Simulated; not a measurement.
# LuGe2, a composed functional: a self-consistent calculation at fixed positions

Program: an electronic-structure code (development build), plane waves with its own PAW datasets. The cell is a known structure type with other elements put in, then strained and with its atoms displaced. It was generated, and needn't be a real material.

## Input

Lengths are in Å, energies in eV and positions fractional. Keys for the starting density, mixing and convergence are left out.

```yaml
crystal:
  lattice:
    - [3.945727, 0.007079, -0.054184]
    - [-1.966733, 3.446673, 0.046675]
    - [-0.058519, 0.024422, 4.211516]
  atoms:
    - { symbol: Lu, position: [0.035391, 0.968913, 0.070908] }
    - { symbol: Ge, position: [0.387282, 0.713129, 0.504574] }
    - { symbol: Ge, position: [0.659062, 0.313552, 0.51256] }
kpoints:
  mp_grid: { grid: [3, 3, 3], shift: [0, 0, 0] }
magnetization:
  spin_polarized: false
scf:
  occupations: { method: fermi_dirac }
hamiltonian:
  pseudopotentials: { kind: paw }
  xc: { preset: r2scan0, exx: 0.332 }
basis:
  ecutwfc: 500
```

## Result

The hybrid ran on the mesh above. Its free energy and density were then corrected to a 5×5×4 mesh, by adding the change that an r2SCAN run showed between the two meshes.

- Free energy: -23340.3883 eV per cell, -7780.1294 eV per atom (its zero depends on the PAW datasets)
- Valence electrons: 53
- k-points at the start of the run: 14
- Spin: not polarised

Electrons near each atom are the smooth valence density's integral over a sphere (radii in Å: Lu 1.40, Ge 1.40). The spheres may overlap, only waves up to 11 Å⁻¹ are summed, and the values aren't ionic charges.

| Atom | Electrons |
|---|---|
| Lu 1 | 22.85 |
| Ge 2 | 13.61 |
| Ge 3 | 13.59 |

Long-wave Fourier components of the smooth valence density, as its integral over the cell times exp(-iG·r), in electrons:

| h k l | d, Å | Re | Im |
|---|---|---|---|
| 0 0 1 | 4.210 | -4.58 | -7.48 |
| 0 1 0 | 3.450 | 11.7 | 4.15 |
| 1 0 0 | 3.430 | 4.38 | -2.08 |
| 1 -1 0 | 3.419 | 6.12 | -6.84 |
| 1 -1 -1 | 2.693 | 25.0 | 0.39 |
| 0 1 1 | 2.684 | 21.4 | -4.81 |
| 1 0 -1 | 2.683 | 27.8 | 2.44 |
| 0 1 -1 | 2.654 | 17.8 | 9.34 |
| 1 0 1 | 2.636 | 23.6 | -12.0 |
| 1 -1 1 | 2.616 | 19.6 | -13.0 |
| 0 0 2 | 2.105 | 23.3 | -11.8 |
| 1 1 0 | 1.990 | 25.6 | -3.38 |
| 1 -2 0 | 1.984 | 24.4 | -6.87 |
| 2 -1 0 | 1.972 | 23.8 | -10.3 |

This state isn't known to be the ground state.
